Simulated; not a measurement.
# Ca2H2Br2, a composed functional: a self-consistent calculation at fixed positions

Program: an electronic-structure code (development build), plane waves with its own PAW datasets. The cell matches entry 9009166 of the Crystallography Open Database, at 1.007 times its volume per atom.

## Input

Lengths are in Å, energies in eV and positions fractional. Keys for the starting density, mixing and convergence are left out.

```yaml
crystal:
  lattice:
    - [3.867434, 0.0, 0.0]
    - [0.0, 3.867434, 0.0]
    - [0.0, 0.0, 7.930345]
  atoms:
    - { symbol: Ca, position: [0.0, 0.5, 0.14] }
    - { symbol: Ca, position: [0.5, 0.0, 0.86] }
    - { symbol: H, position: [0.0, 0.0, 0.0] }
    - { symbol: H, position: [0.5, 0.5, 0.0] }
    - { symbol: Br, position: [0.0, 0.5, 0.67] }
    - { symbol: Br, position: [0.5, 0.0, 0.33] }
kpoints:
  mp_grid: { grid: [5, 5, 3], shift: [0.0, 0.0, 0.5] }
magnetization:
  spin_polarized: false
scf:
  occupations: { method: fermi_dirac }
  lower_state_search: "off"
hamiltonian:
  pseudopotentials: { kind: paw }
  xc: { exchange: { rpbe: 0.76, pbe: 0.24 }, correlation: lda }
basis:
  ecutwfc: 420
```

## Result

- Free energy: -9379.3836 eV per cell, -1563.2306 eV per atom (its zero depends on the PAW datasets)
- Energy extrapolated to zero smearing: -9379.3836 eV per cell
- Valence electrons: 36
- k-points at the start of the run: 12
- Spin: not polarised

Electrons near each atom are the smooth valence density's integral over a sphere (radii in Å: Ca 1.40, H 0.66, Br 1.40). The spheres may overlap, only waves up to 11 Å⁻¹ are summed, and the values aren't ionic charges.

| Atom | Electrons |
|---|---|
| Ca 1 | 8.43 |
| Ca 2 | 8.43 |
| H 3 | 0.74 |
| H 4 | 0.74 |
| Br 5 | 6.15 |
| Br 6 | 6.15 |

Long-wave Fourier components of the smooth valence density, as its integral over the cell times exp(-iG·r), in electrons:

| h k l | d, Å | Re | Im |
|---|---|---|---|
| 0 0 1 | 7.930 | 7.31 | 0.00 |
| 0 0 2 | 3.965 | -5.24 | 0.00 |
| 0 1 1 | 3.476 | 0.00 | 3.09 |
| 0 1 -1 | 3.476 | 0.00 | -3.09 |
| 1 0 1 | 3.476 | 0.00 | -3.09 |
| 1 0 -1 | 3.476 | 0.00 | 3.09 |
| 0 1 2 | 2.769 | 0.00 | 14.5 |
| 0 1 -2 | 2.769 | 0.00 | -14.5 |
| 1 0 2 | 2.769 | 0.00 | -14.5 |
| 1 0 -2 | 2.769 | 0.00 | 14.5 |
| 1 1 0 | 2.735 | -13.5 | 0.00 |
| 1 -1 0 | 2.735 | -13.5 | 0.00 |
| 0 0 3 | 2.643 | -2.99 | 0.00 |
| 1 1 1 | 2.585 | -2.79 | 0.00 |

This state isn't known to be the ground state.
